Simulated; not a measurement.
# Zn8Se7, r2SCAN: a self-consistent calculation at fixed positions

Program: an electronic-structure code (development build), plane waves with its own PAW datasets. The cell is a crystal's, with a point defect. It was generated, and needn't be a real material.

## Input

Lengths are in Å, energies in eV and positions fractional. Keys for the starting density, mixing and convergence are left out.

```yaml
crystal:
  lattice:
    - [0.0, 5.7215769, 5.7215769]
    - [5.7215769, 0.0, 5.7215769]
    - [5.7215769, 5.7215769, 0.0]
  atoms:
    - { symbol: Zn, position: [0.0, 0.0, 0.0] }
    - { symbol: Zn, position: [0.0, 0.0, 0.5] }
    - { symbol: Zn, position: [0.0, 0.5, 0.0] }
    - { symbol: Zn, position: [0.019126797, 0.493624401, 0.493624401], spin: 0.25 }
    - { symbol: Zn, position: [0.5, 0.0, 0.0] }
    - { symbol: Zn, position: [0.493624401, 0.019126797, 0.493624401], spin: 0.25 }
    - { symbol: Zn, position: [0.493624401, 0.493624401, 0.019126797], spin: 0.25 }
    - { symbol: Zn, position: [0.493624401, 0.493624401, 0.493624401], spin: 0.25 }
    - { symbol: Se, position: [0.125, 0.125, 0.125] }
    - { symbol: Se, position: [0.125, 0.125, 0.625] }
    - { symbol: Se, position: [0.125, 0.625, 0.125] }
    - { symbol: Se, position: [0.125, 0.625, 0.625] }
    - { symbol: Se, position: [0.625, 0.125, 0.125] }
    - { symbol: Se, position: [0.625, 0.125, 0.625] }
    - { symbol: Se, position: [0.625, 0.625, 0.125] }
kpoints:
  mp_grid: { grid: [3, 3, 3], shift: [0.0, 0.0, 0.0] }
magnetization:
  spin_polarized: true
scf:
  occupations: { method: fermi_dirac, width: 0.0122 }
hamiltonian:
  pseudopotentials: { kind: paw }
  xc: r2scan
basis:
  ecutwfc: 500
total_charge: 1
```

## Result

- Free energy: -64968.0534 eV per cell, -4331.2036 eV per atom (its zero depends on the PAW datasets)
- Energy extrapolated to zero smearing: -64968.0524 eV per cell
- Valence electrons: 207
- k-points at the start of the run: 4
- Spin: collinear, with every site's spin moment under 0.01 μB

Electrons near each atom are the smooth valence density's integral over a sphere (radii in Å: Zn 1.40, Se 1.40). The spheres may overlap, only waves up to 11 Å⁻¹ are summed, and the values aren't ionic charges.

| Atom | Electrons |
|---|---|
| Zn 1 | 11.22 |
| Zn 2 | 11.22 |
| Zn 3 | 11.22 |
| Zn 4 | 11.14 |
| Zn 5 | 11.22 |
| Zn 6 | 11.14 |
| Zn 7 | 11.14 |
| Zn 8 | 11.14 |
| Se 9 | 15.13 |
| Se 10 | 15.12 |
| Se 11 | 15.12 |
| Se 12 | 15.12 |
| Se 13 | 15.12 |
| Se 14 | 15.12 |
| Se 15 | 15.12 |

Long-wave Fourier components of the smooth valence density, as its integral over the cell times exp(-iG·r), in electrons:

| h k l | d, Å | Re | Im |
|---|---|---|---|
| 0 0 1 | 6.607 | 10.4 | -13.0 |
| 0 1 0 | 6.607 | 10.4 | -13.0 |
| 1 0 0 | 6.607 | 10.4 | -13.0 |
| 1 1 1 | 6.607 | -10.4 | -13.0 |
| 0 1 1 | 5.722 | 0.00 | 17.6 |
| 1 0 1 | 5.722 | 0.00 | 17.6 |
| 1 1 0 | 5.722 | 0.00 | 17.6 |
| 0 1 -1 | 4.046 | -12.6 | 0.00 |
| 1 0 -1 | 4.046 | -12.6 | 0.00 |
| 1 1 2 | 4.046 | 12.6 | 0.00 |
| 1 2 1 | 4.046 | 12.6 | 0.00 |
| 1 -1 0 | 4.046 | -12.6 | 0.00 |
| 2 1 1 | 4.046 | 12.6 | 0.00 |
| 0 1 2 | 3.450 | -8.08 | -9.11 |

This state isn't known to be the ground state.
